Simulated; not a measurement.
# Br8Ta2, a composed functional: a self-consistent calculation at fixed positions

Program: an electronic-structure code (development build), plane waves with its own PAW datasets. The cell is a known structure type with other elements put in, then strained and with its atoms displaced. It was generated, and needn't be a real material.

## Input

Lengths are in Å, energies in eV and positions fractional. Keys for the starting density, mixing and convergence are left out.

```yaml
crystal:
  lattice:
    - [0.018236, 7.260807, -0.001587]
    - [6.377991, -3.614391, 0.009936]
    - [-0.589715, 3.630354, -6.502518]
  atoms:
    - { symbol: Br, position: [0.163926, 0.199754, 0.829662] }
    - { symbol: Br, position: [0.814281, 0.775078, 0.160096] }
    - { symbol: Br, position: [0.274343, 0.758771, 0.167454] }
    - { symbol: Br, position: [0.668405, 0.206985, 0.813423] }
    - { symbol: Br, position: [0.274531, 0.746026, 0.686999] }
    - { symbol: Br, position: [0.202722, 0.269852, 0.299421] }
    - { symbol: Br, position: [0.725595, 0.264144, 0.320026] }
    - { symbol: Br, position: [0.802382, 0.763267, 0.688502] }
    - { symbol: Ta, position: [0.261747, 0.996894, 0.009256] }
    - { symbol: Ta, position: [0.739687, 0.992229, 0.991118] }
kpoints:
  mp_grid: { grid: [3, 3, 3], shift: [0.5, 0.0, 0.5] }
magnetization:
  spin_polarized: false
scf:
  occupations: { method: gaussian, width: 0.0141 }
  lower_state_search: "off"
hamiltonian:
  pseudopotentials: { kind: paw }
  xc: { exchange: r2scan, correlation: pbe }
basis:
  ecutwfc: 500
```

## Result

- Free energy: -42233.6796 eV per cell, -4223.3680 eV per atom (its zero depends on the PAW datasets)
- Energy extrapolated to zero smearing: -42233.6796 eV per cell
- Valence electrons: 82
- k-points at the start of the run: 14
- Spin: not polarised

Electrons near each atom are the smooth valence density's integral over a sphere (radii in Å: Br 1.40, Ta 1.40). The spheres may overlap, only waves up to 11 Å⁻¹ are summed, and the values aren't ionic charges.

| Atom | Electrons |
|---|---|
| Br 1 | 6.22 |
| Br 2 | 6.18 |
| Br 3 | 6.21 |
| Br 4 | 6.23 |
| Br 5 | 6.15 |
| Br 6 | 6.15 |
| Br 7 | 6.11 |
| Br 8 | 6.22 |
| Ta 9 | 11.11 |
| Ta 10 | 11.02 |

Long-wave Fourier components of the smooth valence density, as its integral over the cell times exp(-iG·r), in electrons:

| h k l | d, Å | Re | Im |
|---|---|---|---|
| 0 0 1 | 6.501 | 23.8 | 0.41 |
| 0 1 0 | 6.359 | 25.1 | 1.13 |
| 1 0 0 | 5.789 | 1.70 | -0.36 |
| 1 -1 1 | 5.770 | -0.09 | -0.27 |
| 1 0 1 | 5.584 | -2.43 | -1.89 |
| 1 -1 0 | 5.563 | -1.66 | -0.26 |
| 0 1 -1 | 4.774 | 22.4 | -1.45 |
| 0 1 1 | 4.348 | 17.9 | 4.06 |
| 1 0 -1 | 3.653 | 0.62 | 0.01 |
| 1 -1 2 | 3.649 | -3.15 | -0.38 |
| 2 -1 1 | 3.630 | -15.3 | 2.88 |
| 1 1 0 | 3.608 | -0.27 | 1.58 |
| 1 -2 1 | 3.593 | -1.40 | 2.02 |
| 1 0 2 | 3.500 | -4.58 | -0.26 |

This state isn't known to be the ground state.
